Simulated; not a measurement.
# Hg2W2O8, a composed functional: a self-consistent calculation at fixed positions

Program: an electronic-structure code (development build), plane waves with its own PAW datasets. The cell matches entry 2010794 of the Crystallography Open Database, at 0.961 times its volume per atom.

## Input

Lengths are in Å, energies in eV and positions fractional. Keys for the starting density, mixing and convergence are left out.

```yaml
crystal:
  lattice:
    - [5.60629642, 2.96708424, 0.0]
    - [5.60629642, -2.96708424, 0.0]
    - [1.99833185, 0.0, -4.67167352]
  atoms:
    - { symbol: Hg, position: [0.5, 0.0, 0.0] }
    - { symbol: Hg, position: [0.0, 0.5, 0.5] }
    - { symbol: W, position: [0.1879, 0.8121, 0.75] }
    - { symbol: W, position: [0.8121, 0.1879, 0.25] }
    - { symbol: O, position: [0.1884, 0.0048, 0.9721] }
    - { symbol: O, position: [0.9952, 0.8116, 0.5279] }
    - { symbol: O, position: [0.8116, 0.9952, 0.0279] }
    - { symbol: O, position: [0.0048, 0.1884, 0.4721] }
    - { symbol: O, position: [0.4838, 0.7482, 0.5255] }
    - { symbol: O, position: [0.2518, 0.5162, 0.9745] }
    - { symbol: O, position: [0.5162, 0.2518, 0.4745] }
    - { symbol: O, position: [0.7482, 0.4838, 0.0255] }
kpoints:
  mp_grid: { grid: [4, 4, 4], shift: [0.0, 0.0, 0.5] }
magnetization:
  spin_polarized: false
scf:
  occupations: { method: fermi_dirac }
  lower_state_search: "off"
hamiltonian:
  pseudopotentials: { kind: paw }
  xc: { exchange: r2scan, correlation: pbesol }
basis:
  ecutwfc: 500
```

## Result

- Free energy: -53063.0607 eV per cell, -4421.9217 eV per atom (its zero depends on the PAW datasets)
- Energy extrapolated to zero smearing: -53063.0607 eV per cell
- Valence electrons: 116
- k-points at the start of the run: 20
- Spin: not polarised

Electrons near each atom are the smooth valence density's integral over a sphere (radii in Å: Hg 1.40, W 1.40, O 0.95). The spheres may overlap, only waves up to 11 Å⁻¹ are summed, and the values aren't ionic charges.

| Atom | Electrons |
|---|---|
| Hg 1 | 18.64 |
| Hg 2 | 18.64 |
| W 3 | 13.91 |
| W 4 | 13.91 |
| O 5 | 5.86 |
| O 6 | 5.86 |
| O 7 | 5.86 |
| O 8 | 5.86 |
| O 9 | 5.83 |
| O 10 | 5.83 |
| O 11 | 5.83 |
| O 12 | 5.83 |

Long-wave Fourier components of the smooth valence density, as its integral over the cell times exp(-iG·r), in electrons:

| h k l | d, Å | Re | Im |
|---|---|---|---|
| 1 1 0 | 5.154 | -1.87 | 0.00 |
| 0 1 0 | 5.143 | 12.0 | 0.00 |
| 1 0 0 | 5.143 | 12.0 | 0.00 |
| 0 1 1 | 3.855 | 5.89 | 0.00 |
| 1 0 1 | 3.855 | -5.89 | 0.00 |
| 0 1 -1 | 3.163 | 39.5 | 0.00 |
| 1 0 -1 | 3.163 | -39.5 | 0.00 |
| 1 2 1 | 3.016 | -38.1 | 0.00 |
| 2 1 1 | 3.016 | 38.1 | 0.00 |
| 1 2 0 | 2.974 | 8.58 | 0.00 |
| 2 1 0 | 2.974 | 8.58 | 0.00 |
| 1 -1 0 | 2.967 | -29.2 | 0.00 |
| 2 2 0 | 2.577 | 5.91 | 0.00 |
| 0 2 0 | 2.571 | 15.4 | 0.00 |

This state isn't known to be the ground state.
